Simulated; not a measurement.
# PCo2, r2SCAN: a self-consistent calculation at fixed positions

Program: an electronic-structure code (development build), plane waves with its own PAW datasets. The cell is a known structure type with other elements put in, then strained and with its atoms displaced. It was generated, and needn't be a real material.

## Input

Lengths are in Å, energies in eV and positions fractional. Keys for the starting density, mixing and convergence are left out.

```yaml
crystal:
  lattice:
    - [0.071969, 2.684384, 2.693878]
    - [2.760313, 0.052254, 2.713593]
    - [2.74061, 2.684397, 0.071957]
  atoms:
    - { symbol: P, position: [0.074587, 0.01434, 0.990499] }
    - { symbol: Co, position: [0.297652, 0.241019, 0.25984] }
    - { symbol: Co, position: [0.723221, 0.813835, 0.757017] }
kpoints:
  mp_grid: { grid: [6, 6, 6], shift: [0.5, 0.0, 0.0] }
magnetization:
  spin_polarized: false
scf:
  occupations: { method: fermi_dirac, width: 0.0285 }
  lower_state_search: "off"
hamiltonian:
  pseudopotentials: { kind: paw }
  xc: r2scan
basis:
  ecutwfc: 500
```

## Result

- Free energy: -11022.5901 eV per cell, -3674.1967 eV per atom (its zero depends on the PAW datasets)
- Energy extrapolated to zero smearing: -11022.5873 eV per cell
- Valence electrons: 39
- k-points at the start of the run: 108
- Spin: not polarised

Electrons near each atom are the smooth valence density's integral over a sphere (radii in Å: P 1.39, Co 1.39). The spheres may overlap, only waves up to 11 Å⁻¹ are summed, and the values aren't ionic charges.

| Atom | Electrons |
|---|---|
| P 1 | 5.44 |
| Co 2 | 17.05 |
| Co 3 | 17.19 |

Long-wave Fourier components of the smooth valence density, as the integral over the cell of the density times exp(-iG·r), in electrons:

| h k l | d, Å | Re | Im |
|---|---|---|---|
| 1 1 1 | 3.170 | 2.07 | -1.06 |
| 0 1 0 | 3.088 | 7.62 | -1.16 |
| 1 0 0 | 3.059 | -4.37 | -0.45 |
| 0 0 1 | 3.058 | 1.58 | 0.14 |
| 0 1 1 | 2.713 | -21.3 | 5.21 |
| 1 1 0 | 2.666 | -21.9 | 4.80 |
| 1 0 1 | 2.658 | -21.5 | 2.13 |
| 1 2 1 | 1.935 | 16.5 | -8.26 |
| 1 1 2 | 1.917 | 17.5 | -6.30 |
| 2 1 1 | 1.901 | 16.6 | -6.28 |
| 1 -1 0 | 1.881 | 16.2 | 1.68 |
| 1 0 -1 | 1.870 | 17.6 | -0.27 |
| 0 1 -1 | 1.865 | 17.5 | -2.10 |
| 1 2 2 | 1.657 | 2.72 | -1.49 |

This state isn't known to be the ground state. Spin polarisation was switched off, and a magnetic state may lie much lower.
